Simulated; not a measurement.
# La2Ni2O6, PBE: a self-consistent calculation at fixed positions

Program: an electronic-structure code (development build), plane waves with its own PAW datasets. The cell is a known structure type with other elements put in, at an estimated volume. It was generated, and needn't be a real material.

## Input

Lengths are in Å, energies in eV and positions fractional. Keys for the starting density, mixing and convergence are left out.

```yaml
crystal:
  lattice:
    - [3.8742551, 0.0, 0.0]
    - [0.0, 7.74851021, 0.0]
    - [0.0, 0.0, 3.90585763]
  atoms:
    - { symbol: La, position: [0.0, 0.0, 0.0] }
    - { symbol: La, position: [0.0, 0.5, 0.0] }
    - { symbol: Ni, position: [0.5, 0.25, 0.522] }
    - { symbol: Ni, position: [0.5, 0.75, 0.522] }
    - { symbol: O, position: [0.5, 0.25, 0.979] }
    - { symbol: O, position: [0.5, 0.75, 0.979] }
    - { symbol: O, position: [0.5, 0.0, 0.488] }
    - { symbol: O, position: [0.5, 0.5, 0.488] }
    - { symbol: O, position: [0.0, 0.25, 0.488] }
    - { symbol: O, position: [0.0, 0.75, 0.488] }
kpoints:
  mp_grid: { grid: [5, 3, 5], shift: [0.0, 0.0, 0.0] }
magnetization:
  spin_polarized: false
scf:
  occupations: { method: fermi_dirac }
hamiltonian:
  pseudopotentials: { kind: paw }
  xc: pbe
basis:
  ecutwfc: 420
```

## Result

- Free energy: -27590.4199 eV per cell, -2759.0420 eV per atom (its zero depends on the PAW datasets)
- Energy extrapolated to zero smearing: -27590.3965 eV per cell
- Valence electrons: 94
- k-points at the start of the run: 18
- Spin: not polarised

Electrons near each atom are the smooth valence density's integral over a sphere (radii in Å: La 1.40, Ni 1.38, O 0.95). The spheres may overlap, only waves up to 11 Å⁻¹ are summed, and the values aren't ionic charges.

| Atom | Electrons |
|---|---|
| La 1 | 8.09 |
| La 2 | 8.09 |
| Ni 3 | 18.68 |
| Ni 4 | 18.68 |
| O 5 | 5.68 |
| O 6 | 5.68 |
| O 7 | 5.65 |
| O 8 | 5.65 |
| O 9 | 5.65 |
| O 10 | 5.65 |

Long-wave Fourier components of the smooth valence density, as the integral over the cell of the density times exp(-iG·r), in electrons:

| h k l | d, Å | Re | Im |
|---|---|---|---|
| 0 0 1 | 3.906 | -28.2 | 3.90 |
| 0 2 0 | 3.874 | -28.5 | 0.00 |
| 1 0 0 | 3.874 | -28.5 | 0.00 |
| 0 2 1 | 2.751 | 23.9 | -4.69 |
| 0 2 -1 | 2.751 | 23.9 | 4.69 |
| 1 0 1 | 2.751 | 23.9 | -4.69 |
| 1 0 -1 | 2.751 | 23.9 | 4.69 |
| 1 2 0 | 2.740 | 24.0 | 0.00 |
| 1 -2 0 | 2.740 | 24.0 | 0.00 |
| 1 2 1 | 2.243 | 2.44 | 5.15 |
| 1 2 -1 | 2.243 | 2.44 | -5.15 |
| 1 -2 1 | 2.243 | 2.44 | 5.15 |
| 1 -2 -1 | 2.243 | 2.44 | -5.15 |
| 0 0 2 | 1.953 | 39.3 | -2.34 |

This state isn't known to be the ground state. Spin polarisation was switched off, and a magnetic state may lie much lower.
